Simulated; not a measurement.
# IrF6Ba, PBE: a self-consistent calculation at fixed positions

Program: an electronic-structure code (development build), plane waves with its own PAW datasets. The cell matches entry 2016268 of the Crystallography Open Database, at 1.007 times its volume per atom.

## Input

Lengths are in Å, energies in eV and positions fractional. Keys for the starting density, mixing and convergence are left out.

```yaml
crystal:
  lattice:
    - [3.706617, 2.140021, 2.433022]
    - [-3.706617, 2.140021, 2.433022]
    - [0.0, -4.280031, 2.433022]
  atoms:
    - { symbol: Ir, position: [0.0, 0.0, 0.0] }
    - { symbol: F, position: [0.2369, 0.3236, 0.9315] }
    - { symbol: F, position: [0.9315, 0.2369, 0.3236] }
    - { symbol: F, position: [0.3236, 0.9315, 0.2369] }
    - { symbol: F, position: [0.7631, 0.6764, 0.0685] }
    - { symbol: F, position: [0.0685, 0.7631, 0.6764] }
    - { symbol: F, position: [0.6764, 0.0685, 0.7631] }
    - { symbol: Ba, position: [0.5, 0.5001, 0.5] }
kpoints:
  mp_grid: { grid: [4, 4, 4], shift: [0.0, 0.0, 0.0] }
magnetization:
  spin_polarized: false
scf:
  occupations: { method: fermi_dirac }
  lower_state_search: "off"
hamiltonian:
  pseudopotentials: { kind: paw }
  xc: pbe
basis:
  ecutwfc: 420
```

## Result

- Free energy: -22738.0381 eV per cell, -2842.2548 eV per atom (its zero depends on the PAW datasets)
- Energy extrapolated to zero smearing: -22737.9089 eV per cell
- Valence electrons: 69
- k-points at the start of the run: 36
- Spin: not polarised

Electrons near each atom are the smooth valence density's integral over a sphere (radii in Å: Ir 1.40, F 0.96, Ba 1.40). The spheres may overlap, only waves up to 11 Å⁻¹ are summed, and the values aren't ionic charges.

| Atom | Electrons |
|---|---|
| Ir 1 | 16.56 |
| F 2 | 6.72 |
| F 3 | 6.72 |
| F 4 | 6.72 |
| F 5 | 6.72 |
| F 6 | 6.72 |
| F 7 | 6.72 |
| Ba 8 | 7.30 |

Long-wave Fourier components of the smooth valence density, as its integral over the cell times exp(-iG·r), in electrons:

| h k l | d, Å | Re | Im |
|---|---|---|---|
| 0 1 0 | 4.821 | 14.1 | 0.00 |
| 1 0 0 | 4.821 | 14.1 | 0.00 |
| 0 0 1 | 4.821 | 14.1 | 0.00 |
| 0 1 -1 | 3.707 | 13.0 | 0.00 |
| 1 0 -1 | 3.707 | 13.0 | 0.00 |
| 1 -1 0 | 3.707 | 13.0 | 0.00 |
| 1 1 0 | 3.173 | 8.69 | 0.00 |
| 0 1 1 | 3.173 | 8.69 | 0.00 |
| 1 0 1 | 3.173 | 8.69 | 0.00 |
| 1 1 -1 | 2.938 | 15.5 | 0.00 |
| 1 -1 1 | 2.938 | 15.5 | 0.00 |
| 1 -1 -1 | 2.938 | 15.5 | 0.00 |
| 1 1 1 | 2.433 | -23.0 | 0.00 |
| 0 2 0 | 2.410 | 0.87 | 0.00 |

This state isn't known to be the ground state.
